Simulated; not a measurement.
# Au2Rb2I6, r2SCAN: a self-consistent calculation at fixed positions

Program: an electronic-structure code (development build), plane waves with its own PAW datasets. The cell is strained, with displaced atoms. It was generated, and needn't be a real material.

## Input

Lengths are in Å, energies in eV and positions fractional. Keys for the starting density, mixing and convergence are left out.

```yaml
crystal:
  lattice:
    - [3.341002, 3.880774, 5.839678]
    - [3.359154, -3.856094, 5.812723]
    - [8.585081, -0.019967, 0.047999]
  atoms:
    - { symbol: Au, position: [0.007269, 0.99555, 0.992444] }
    - { symbol: Au, position: [0.509059, 0.513041, 0.490857] }
    - { symbol: Rb, position: [0.69698, 0.733925, 0.760593] }
    - { symbol: Rb, position: [0.290013, 0.226104, 0.260572] }
    - { symbol: I, position: [0.282936, 0.799352, 0.171184] }
    - { symbol: I, position: [0.140826, 0.749535, 0.839851] }
    - { symbol: I, position: [0.734315, 0.199226, 0.801569] }
    - { symbol: I, position: [0.788632, 0.275915, 0.182835] }
    - { symbol: I, position: [0.719383, 0.721204, 0.336319] }
    - { symbol: I, position: [0.293347, 0.307692, 0.628761] }
kpoints:
  mp_grid: { grid: [3, 3, 3], shift: [0.0, 0.5, 0.5] }
magnetization:
  spin_polarized: false
scf:
  occupations: { method: fermi_dirac }
  lower_state_search: "off"
hamiltonian:
  pseudopotentials: { kind: paw }
  xc: r2scan
basis:
  ecutwfc: 500
```

## Result

- Free energy: -78057.6077 eV per cell, -7805.7608 eV per atom (its zero depends on the PAW datasets)
- Energy extrapolated to zero smearing: -78057.6069 eV per cell
- Valence electrons: 158
- k-points at the start of the run: 14
- Spin: not polarised

Electrons near each atom are the smooth valence density's integral over a sphere (radii in Å: Au 1.40, Rb 1.40, I 1.40). The spheres may overlap, only waves up to 11 Å⁻¹ are summed, and the values aren't ionic charges.

| Atom | Electrons |
|---|---|
| Au 1 | 18.12 |
| Au 2 | 18.04 |
| Rb 3 | 7.44 |
| Rb 4 | 7.45 |
| I 5 | 15.13 |
| I 6 | 15.30 |
| I 7 | 15.11 |
| I 8 | 15.11 |
| I 9 | 15.24 |
| I 10 | 15.22 |

Long-wave Fourier components of the smooth valence density, as the integral over the cell of the density times exp(-iG·r), in electrons:

| h k l | d, Å | Re | Im |
|---|---|---|---|
| 0 0 1 | 7.418 | 8.15 | -2.25 |
| 1 0 0 | 6.460 | -2.63 | 3.51 |
| 0 1 0 | 6.418 | -0.91 | 2.85 |
| 1 1 1 | 6.394 | 4.88 | 1.95 |
| 1 1 0 | 5.807 | 44.8 | 0.72 |
| 0 1 1 | 5.726 | 48.3 | 7.09 |
| 1 0 1 | 5.706 | 46.6 | 5.65 |
| 1 0 -1 | 4.321 | 31.7 | -6.74 |
| 0 1 -1 | 4.288 | 27.9 | 4.37 |
| 1 1 2 | 4.241 | 11.1 | -0.19 |
| 2 1 1 | 3.882 | 8.94 | 7.10 |
| 1 2 1 | 3.871 | 12.2 | 4.68 |
| 1 -1 0 | 3.868 | 16.8 | -5.62 |
| 1 1 -1 | 3.748 | 56.9 | -2.23 |

This state isn't known to be the ground state.
